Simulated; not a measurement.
# Dy2Be4, PBEsol: a self-consistent calculation at fixed positions

Program: an electronic-structure code (development build), plane waves with its own PAW datasets. The cell is a known structure type with other elements put in, at an estimated volume. It was generated, and needn't be a real material.

## Input

Lengths are in Å, energies in eV and positions fractional. Keys for the starting density, mixing and convergence are left out.

```yaml
crystal:
  lattice:
    - [0.0, 3.33703732, 3.33703732]
    - [3.33703732, 0.0, 3.33703732]
    - [3.33703732, 3.33703732, 0.0]
  atoms:
    - { symbol: Dy, position: [0.0, 0.0, 0.0], spin: 5, spin_axis: [0.70711, 0.70711, 0.0] }
    - { symbol: Dy, position: [0.25, 0.25, 0.25], spin: -5, spin_axis: [0.70711, 0.70711, 0.0] }
    - { symbol: Be, position: [0.625, 0.625, 0.625] }
    - { symbol: Be, position: [0.125, 0.625, 0.625] }
    - { symbol: Be, position: [0.625, 0.625, 0.125] }
    - { symbol: Be, position: [0.625, 0.125, 0.625] }
kpoints:
  mp_grid: { grid: [5, 5, 5], shift: [0.0, 0.0, 0.0] }
magnetization:
  noncollinear: true
  spin_orbit: false
scf:
  occupations: { method: fermi_dirac }
hamiltonian:
  pseudopotentials: { kind: paw }
  xc: pbesol
basis:
  ecutwfc: 420
```

## Result

- Free energy: -21353.3756 eV per cell, -3558.8959 eV per atom (its zero depends on the PAW datasets)
- Energy extrapolated to zero smearing: -21353.1405 eV per cell
- Valence electrons: 48
- k-points at the start of the run: 10
- Spin: spinor wavefunctions
- Total spin moment of the cell: about (0.0, 0.0, 0.0) μB

Electrons near each atom are the smooth valence density's integral over a sphere (radii in Å: Dy 1.40, Be 1.31). The spheres may overlap, only waves up to 11 Å⁻¹ are summed, and the values aren't ionic charges. The spin moments are the program's own, under a smooth weight round each atom that overlaps its neighbours', so an atom can show some of a neighbour's spin and they needn't add up to the total.

| Atom | Electrons | Spin moment (x, y, z), μB |
|---|---|---|
| Dy 1 | 18.28 | 3.31, 3.31, 0.00 |
| Dy 2 | 18.28 | -3.31, -3.31, 0.00 |
| Be 3 | 2.13 | 0.00, 0.00, 0.00 |
| Be 4 | 2.13 | 0.00, 0.00, 0.00 |
| Be 5 | 2.13 | 0.00, 0.00, 0.00 |
| Be 6 | 2.13 | 0.00, 0.00, 0.00 |

Long-wave Fourier components of the smooth valence density, as its integral over the cell times exp(-iG·r), in electrons:

| h k l | d, Å | Re | Im |
|---|---|---|---|
| 0 1 0 | 3.853 | 13.3 | -13.3 |
| 1 0 0 | 3.853 | 13.3 | -13.3 |
| 1 1 1 | 3.853 | 13.3 | 13.3 |
| 0 0 1 | 3.853 | 13.3 | -13.3 |
| 1 1 2 | 2.360 | 20.4 | 0.00 |
| 1 -1 0 | 2.360 | 20.4 | 0.00 |
| 0 1 -1 | 2.360 | 20.4 | 0.00 |
| 1 0 -1 | 2.360 | 20.4 | 0.00 |
| 1 2 1 | 2.360 | 20.4 | 0.00 |
| 2 1 1 | 2.360 | 20.4 | 0.00 |
| 0 1 2 | 2.012 | 8.67 | 8.67 |
| 0 2 1 | 2.012 | 8.67 | 8.67 |
| 1 0 2 | 2.012 | 8.67 | 8.67 |
| 1 1 -1 | 2.012 | 8.67 | -8.67 |

This state isn't known to be the ground state. An open f shell has many self-consistent states, and a run often ends in a higher one.
